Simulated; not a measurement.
# Pd, LDA with spin-orbit coupling: a self-consistent calculation at fixed positions

Program: an electronic-structure code (development build), plane waves with its own PAW datasets. The cell is a known structure type with other elements put in, at an estimated volume. It was generated, and needn't be a real material.

## Input

Lengths are in Å, energies in eV and positions fractional. Keys for the starting density, mixing and convergence are left out.

```yaml
crystal:
  lattice:
    - [0.0, 1.94537, 1.94537]
    - [1.94537, 0.0, 1.94537]
    - [1.94537, 1.94537, 0.0]
  atoms:
    - { symbol: Pd, position: [0.0, 0.0, 0.0] }
kpoints:
  mp_grid: { grid: [8, 8, 8], shift: [0.0, 0.0, 0.0] }
magnetization:
  noncollinear: true
  spin_orbit: true
scf:
  occupations: { method: fermi_dirac }
hamiltonian:
  pseudopotentials: { kind: paw_fr }
  xc: lda
basis:
  ecutwfc: 420
```

## Result

- Free energy: -6846.5736 eV per cell, -6846.5736 eV per atom (its zero depends on the PAW datasets)
- Energy extrapolated to zero smearing: -6846.5425 eV per cell
- Valence electrons: 18
- k-points at the start of the run: 29
- Spin: spinor wavefunctions, with every site's spin moment under 0.01 μB

Electrons near each atom are the smooth valence density's integral over a sphere (radii in Å: Pd 1.40). The spheres may overlap, only waves up to 11 Å⁻¹ are summed, and the values aren't ionic charges.

| Atom | Electrons |
|---|---|
| Pd 1 | 17.36 |

Long-wave Fourier components of the smooth valence density, as its integral over the cell times exp(-iG·r), in electrons:

| h k l | d, Å | Re | Im |
|---|---|---|---|
| 0 1 0 | 2.246 | 8.64 | 0.00 |
| 1 0 0 | 2.246 | 8.64 | 0.00 |
| 1 1 1 | 2.246 | 8.64 | 0.00 |
| 0 0 1 | 2.246 | 8.64 | 0.00 |
| 0 1 1 | 1.945 | 7.07 | 0.00 |
| 1 0 1 | 1.945 | 7.07 | 0.00 |
| 1 1 0 | 1.945 | 7.07 | 0.00 |
| 1 1 2 | 1.376 | 3.32 | 0.00 |
| 1 2 1 | 1.376 | 3.32 | 0.00 |
| 1 -1 0 | 1.376 | 3.32 | 0.00 |
| 2 1 1 | 1.376 | 3.32 | 0.00 |
| 0 1 -1 | 1.376 | 3.32 | 0.00 |
| 1 0 -1 | 1.376 | 3.32 | 0.00 |
| 0 2 1 | 1.173 | 1.86 | 0.00 |

This state isn't known to be the ground state.
